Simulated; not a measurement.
# CeS2In, a composed functional: a self-consistent calculation at fixed positions

Program: an electronic-structure code (development build), plane waves with its own PAW datasets. The cell is a known structure type with other elements put in, then strained and with its atoms displaced. It was generated, and needn't be a real material.

## Input

Lengths are in Å, energies in eV and positions fractional. Keys for the starting density, mixing and convergence are left out.

```yaml
crystal:
  lattice:
    - [1.966453, 3.500471, -0.040721]
    - [-1.993747, 3.51623, -0.044775]
    - [0.016367, -2.427388, 7.160098]
  atoms:
    - { symbol: Ce, position: [0.482812, 0.54614, 0.494222] }
    - { symbol: S, position: [0.224781, 0.20767, 0.661993] }
    - { symbol: S, position: [0.79717, 0.765741, 0.279906] }
    - { symbol: In, position: [0.030779, 0.053208, 0.037489] }
kpoints:
  mp_grid: { grid: [3, 3, 2], shift: [0, 0, 0] }
magnetization:
  spin_polarized: false
scf:
  occupations: { method: methfessel_paxton, width: 0.1698 }
hamiltonian:
  pseudopotentials: { kind: paw }
  xc:
    exchange: pbe
    correlation: pbe
    exx: { coeff: 0.404, omega: 0.323 }
basis:
  ecutwfc: 420
```

## Result

The hybrid ran on the mesh above. Its free energy and density were then corrected to a 5×5×3 mesh, by adding the change that a PBE run showed between the two meshes.

- Free energy: -13994.8363 eV per cell, -3498.7091 eV per atom (its zero depends on the PAW datasets)
- Valence electrons: 37
- k-points at the start of the run: 10
- Spin: not polarised

Electrons near each atom are the smooth valence density's integral over a sphere (radii in Å: Ce 1.40, S 1.32, In 1.40). The spheres may overlap, only waves up to 11 Å⁻¹ are summed, and the values aren't ionic charges.

| Atom | Electrons |
|---|---|
| Ce 1 | 9.47 |
| S 2 | 5.60 |
| S 3 | 5.50 |
| In 4 | 11.30 |

Long-wave Fourier components of the smooth valence density, as its integral over the cell times exp(-iG·r), in electrons:

| h k l | d, Å | Re | Im |
|---|---|---|---|
| 0 0 1 | 7.130 | -2.35 | -3.67 |
| 0 0 2 | 3.565 | 8.91 | -5.25 |
| 1 1 -1 | 3.475 | 2.41 | -1.15 |
| 0 1 0 | 3.408 | 3.94 | -1.04 |
| 1 0 0 | 3.388 | 4.33 | -2.30 |
| 1 1 0 | 3.309 | 6.51 | -5.14 |
| 0 1 -1 | 3.305 | 6.95 | -1.92 |
| 1 0 -1 | 3.282 | 7.35 | 2.26 |
| 1 1 -2 | 2.966 | 16.5 | -3.32 |
| 0 1 1 | 2.887 | 14.3 | -3.76 |
| 1 0 1 | 2.878 | 14.8 | -1.92 |
| 0 1 -2 | 2.709 | 5.63 | 1.61 |
| 1 0 -2 | 2.693 | 4.86 | 0.76 |
| 1 1 1 | 2.680 | 4.36 | -3.52 |

This state isn't known to be the ground state.
